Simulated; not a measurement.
# Ti2Pb2O6, r2SCAN +U: a self-consistent calculation at fixed positions

Program: an electronic-structure code (development build), plane waves with its own PAW datasets. The cell matches entry 1525905 of the Crystallography Open Database, at 0.971 times its volume per atom.

## Input

Lengths are in Å, energies in eV and positions fractional. Keys for the starting density, mixing and convergence are left out.

```yaml
crystal:
  lattice:
    - [3.86284395, 3.86284395, 0.0]
    - [3.86284395, -3.86284395, 0.0]
    - [0.0, 0.0, 4.11113737]
  atoms:
    - { symbol: Ti, position: [0.0, 0.0, 0.0337] }
    - { symbol: Ti, position: [0.5, 0.5, 0.0337] }
    - { symbol: Pb, position: [0.0, 0.5, 0.5] }
    - { symbol: Pb, position: [0.5, 0.0, 0.5] }
    - { symbol: O, position: [0.0, 0.0, 0.6088] }
    - { symbol: O, position: [0.5, 0.5, 0.6088] }
    - { symbol: O, position: [0.25, 0.25, 0.1123] }
    - { symbol: O, position: [0.75, 0.75, 0.1123] }
    - { symbol: O, position: [0.25, 0.75, 0.1123] }
    - { symbol: O, position: [0.75, 0.25, 0.1123] }
kpoints:
  mp_grid: { grid: [4, 4, 5], shift: [0.0, 0.0, 0.5] }
magnetization:
  spin_polarized: true
scf:
  occupations: { method: cold, width: 0.1813 }
hamiltonian:
  pseudopotentials: { kind: paw }
  xc: r2scan
  hubbard:
    projectors: all-electron-ortho-atomic
    sites: [{ species: Ti, l: d, u_eff: 3.6 }]
basis:
  ecutwfc: 500
```

## Result

- Free energy: -32265.6149 eV per cell, -3226.5615 eV per atom (its zero depends on the PAW datasets)
- Energy extrapolated to zero smearing: -32265.6149 eV per cell
- Valence electrons: 88
- k-points at the start of the run: 18
- Spin: collinear, with every site's spin moment under 0.01 μB

Electrons near each atom are the smooth valence density's integral over a sphere (radii in Å: Ti 1.40, Pb 1.40, O 0.95). The spheres may overlap, only waves up to 11 Å⁻¹ are summed, and the values aren't ionic charges.

| Atom | Electrons |
|---|---|
| Ti 1 | 12.10 |
| Ti 2 | 12.10 |
| Pb 3 | 11.86 |
| Pb 4 | 11.86 |
| O 5 | 5.78 |
| O 6 | 5.78 |
| O 7 | 5.79 |
| O 8 | 5.79 |
| O 9 | 5.79 |
| O 10 | 5.79 |

Long-wave Fourier components of the smooth valence density, as its integral over the cell times exp(-iG·r), in electrons:

| h k l | d, Å | Re | Im |
|---|---|---|---|
| 0 0 1 | 4.111 | 5.61 | -10.5 |
| 1 -1 0 | 3.863 | 8.55 | 0.00 |
| 1 1 0 | 3.863 | 8.55 | 0.00 |
| 1 -1 1 | 2.815 | 20.4 | 2.63 |
| 1 -1 -1 | 2.815 | 20.4 | -2.63 |
| 1 1 1 | 2.815 | 20.4 | 2.63 |
| 1 1 -1 | 2.815 | 20.4 | -2.63 |
| 0 2 0 | 2.731 | 18.1 | 0.00 |
| 2 0 0 | 2.731 | 18.1 | 0.00 |
| 0 2 1 | 2.275 | -16.4 | 11.7 |
| 0 2 -1 | 2.275 | -16.4 | -11.7 |
| 2 0 1 | 2.275 | -16.4 | 11.7 |
| 2 0 -1 | 2.275 | -16.4 | -11.7 |
| 0 0 2 | 2.056 | 21.2 | -23.0 |

This state isn't known to be the ground state.
